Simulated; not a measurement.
# Ge2Zn2S8Li4, a composed functional: a self-consistent calculation at fixed positions

Program: an electronic-structure code (development build), plane waves with its own PAW datasets. The cell is disordered. It was generated, and needn't be a real material.

## Input

Lengths are in Å, energies in eV and positions fractional. Keys for the starting density, mixing and convergence are left out.

```yaml
crystal:
  lattice:
    - [7.321609, 1.216525, 0.069407]
    - [1.225956, 7.17168, 0.517781]
    - [-0.888772, -0.387352, 6.63099]
  atoms:
    - { symbol: Ge, position: [0.099259, 0.120815, 0.548567] }
    - { symbol: Ge, position: [0.279294, 0.78435, 0.213008] }
    - { symbol: Zn, position: [0.592778, 0.777313, 0.863023] }
    - { symbol: Zn, position: [0.320043, 0.153057, 0.030045] }
    - { symbol: S, position: [0.951094, 0.611711, 0.537778] }
    - { symbol: S, position: [0.969608, 0.173148, 0.14214] }
    - { symbol: S, position: [0.495939, 0.566217, 0.54835] }
    - { symbol: S, position: [0.850629, 0.41209, 0.803127] }
    - { symbol: S, position: [0.087676, 0.538232, 0.053469] }
    - { symbol: S, position: [0.296269, 0.365698, 0.680136] }
    - { symbol: S, position: [0.889354, 0.856826, 0.226804] }
    - { symbol: S, position: [0.707806, 0.21649, 0.454918] }
    - { symbol: Li, position: [0.579941, 0.899359, 0.446349] }
    - { symbol: Li, position: [0.202267, 0.75852, 0.780418] }
    - { symbol: Li, position: [0.667701, 0.142399, 0.858644] }
    - { symbol: Li, position: [0.705688, 0.53242, 0.222222] }
kpoints:
  mp_grid: { grid: [3, 3, 3], shift: [0.0, 0.5, 0.5] }
magnetization:
  spin_polarized: false
scf:
  occupations: { method: fermi_dirac }
  lower_state_search: "off"
hamiltonian:
  pseudopotentials: { kind: paw }
  xc: { exchange: r2scan, correlation: pbe }
basis:
  ecutwfc: 500
```

## Result

- Free energy: -23318.7681 eV per cell, -1457.4230 eV per atom (its zero depends on the PAW datasets)
- Energy extrapolated to zero smearing: -23318.6546 eV per cell
- Valence electrons: 112
- k-points at the start of the run: 14
- Spin: not polarised

Electrons near each atom are the smooth valence density's integral over a sphere (radii in Å: Ge 1.40, Zn 1.40, S 1.32, Li 1.40). The spheres may overlap, only waves up to 11 Å⁻¹ are summed, and the values aren't ionic charges.

| Atom | Electrons |
|---|---|
| Ge 1 | 12.36 |
| Ge 2 | 12.48 |
| Zn 3 | 10.87 |
| Zn 4 | 10.80 |
| S 5 | 5.05 |
| S 6 | 5.12 |
| S 7 | 5.12 |
| S 8 | 5.07 |
| S 9 | 5.05 |
| S 10 | 5.09 |
| S 11 | 5.04 |
| S 12 | 5.10 |
| Li 13 | 2.42 |
| Li 14 | 2.41 |
| Li 15 | 2.38 |
| Li 16 | 2.41 |

Long-wave Fourier components of the smooth valence density, as the integral over the cell of the density times exp(-iG·r), in electrons:

| h k l | d, Å | Re | Im |
|---|---|---|---|
| 1 0 0 | 6.948 | 4.05 | -13.3 |
| 0 1 0 | 6.887 | 6.61 | 2.60 |
| 0 0 1 | 6.639 | 2.27 | -1.14 |
| 1 1 0 | 5.972 | -2.30 | -20.3 |
| 1 0 -1 | 5.162 | -0.77 | 1.36 |
| 0 1 1 | 4.869 | 9.90 | -1.95 |
| 0 1 -1 | 4.695 | -5.73 | 14.0 |
| 1 1 -1 | 4.641 | -18.5 | 15.1 |
| 1 0 1 | 4.505 | -16.9 | -10.8 |
| 1 1 1 | 4.264 | -10.7 | -12.2 |
| 1 -1 0 | 4.242 | 3.14 | 3.87 |
| 1 -1 -1 | 3.759 | -1.59 | -11.9 |
| 2 1 0 | 3.618 | 0.59 | -2.94 |
| 1 2 0 | 3.592 | 0.83 | -2.83 |

This state isn't known to be the ground state.
